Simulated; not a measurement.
# Sb2Ti4O8, a composed functional: a self-consistent calculation at fixed positions

Program: an electronic-structure code (development build), plane waves with its own PAW datasets. The cell is a known structure type with other elements put in, at an estimated volume. It was generated, and needn't be a real material.

## Input

Lengths are in Å, energies in eV and positions fractional. Keys for the starting density, mixing and convergence are left out.

```yaml
crystal:
  lattice:
    - [0.0, 4.6426607, 4.6426607]
    - [4.6426607, 0.0, 4.6426607]
    - [4.6426607, 4.6426607, 0.0]
  atoms:
    - { symbol: Sb, position: [0.0, 0.0, 0.0] }
    - { symbol: Sb, position: [0.25, 0.25, 0.25] }
    - { symbol: Ti, position: [0.625, 0.625, 0.625] }
    - { symbol: Ti, position: [0.125, 0.625, 0.625] }
    - { symbol: Ti, position: [0.625, 0.625, 0.125] }
    - { symbol: Ti, position: [0.625, 0.125, 0.625] }
    - { symbol: O, position: [0.375, 0.375, 0.375] }
    - { symbol: O, position: [0.375, 0.875, 0.875] }
    - { symbol: O, position: [0.375, 0.375, 0.875] }
    - { symbol: O, position: [0.875, 0.375, 0.875] }
    - { symbol: O, position: [0.875, 0.375, 0.375] }
    - { symbol: O, position: [0.875, 0.875, 0.875] }
    - { symbol: O, position: [0.375, 0.875, 0.375] }
    - { symbol: O, position: [0.875, 0.875, 0.375] }
kpoints:
  mp_grid: { grid: [4, 4, 4], shift: [0.0, 0.0, 0.0] }
magnetization:
  spin_polarized: false
scf:
  occupations: { method: fermi_dirac, width: 0.0845 }
  lower_state_search: "off"
hamiltonian:
  pseudopotentials: { kind: paw }
  xc: { exchange: r2scan, correlation: pbesol }
basis:
  ecutwfc: 500
```

## Result

- Free energy: -27611.6658 eV per cell, -1972.2618 eV per atom (its zero depends on the PAW datasets)
- Energy extrapolated to zero smearing: -27611.5188 eV per cell
- Valence electrons: 126
- k-points at the start of the run: 8
- Spin: not polarised

Electrons near each atom are the smooth valence density's integral over a sphere (radii in Å: Sb 1.40, Ti 1.40, O 0.95). The spheres may overlap, only waves up to 11 Å⁻¹ are summed, and the values aren't ionic charges.

| Atom | Electrons |
|---|---|
| Sb 1 | 13.43 |
| Sb 2 | 13.43 |
| Ti 3 | 10.56 |
| Ti 4 | 10.56 |
| Ti 5 | 10.56 |
| Ti 6 | 10.56 |
| O 7 | 5.71 |
| O 8 | 5.71 |
| O 9 | 5.71 |
| O 10 | 5.71 |
| O 11 | 5.71 |
| O 12 | 5.71 |
| O 13 | 5.71 |
| O 14 | 5.71 |

Long-wave Fourier components of the smooth valence density, as its integral over the cell times exp(-iG·r), in electrons:

| h k l | d, Å | Re | Im |
|---|---|---|---|
| 0 0 1 | 5.361 | -1.81 | 1.81 |
| 0 1 0 | 5.361 | -1.81 | 1.81 |
| 1 0 0 | 5.361 | -1.81 | 1.81 |
| 1 1 1 | 5.361 | -1.81 | -1.81 |
| 1 2 1 | 3.283 | 18.8 | 0.00 |
| 2 1 1 | 3.283 | 18.8 | 0.00 |
| 0 1 -1 | 3.283 | 18.8 | 0.00 |
| 1 0 -1 | 3.283 | 18.8 | 0.00 |
| 1 1 2 | 3.283 | 18.8 | 0.00 |
| 1 -1 0 | 3.283 | 18.8 | 0.00 |
| 0 1 2 | 2.800 | 17.9 | 17.9 |
| 0 2 1 | 2.800 | 17.9 | 17.9 |
| 1 0 2 | 2.800 | 17.9 | 17.9 |
| 1 1 -1 | 2.800 | 17.9 | -17.9 |

This state isn't known to be the ground state.
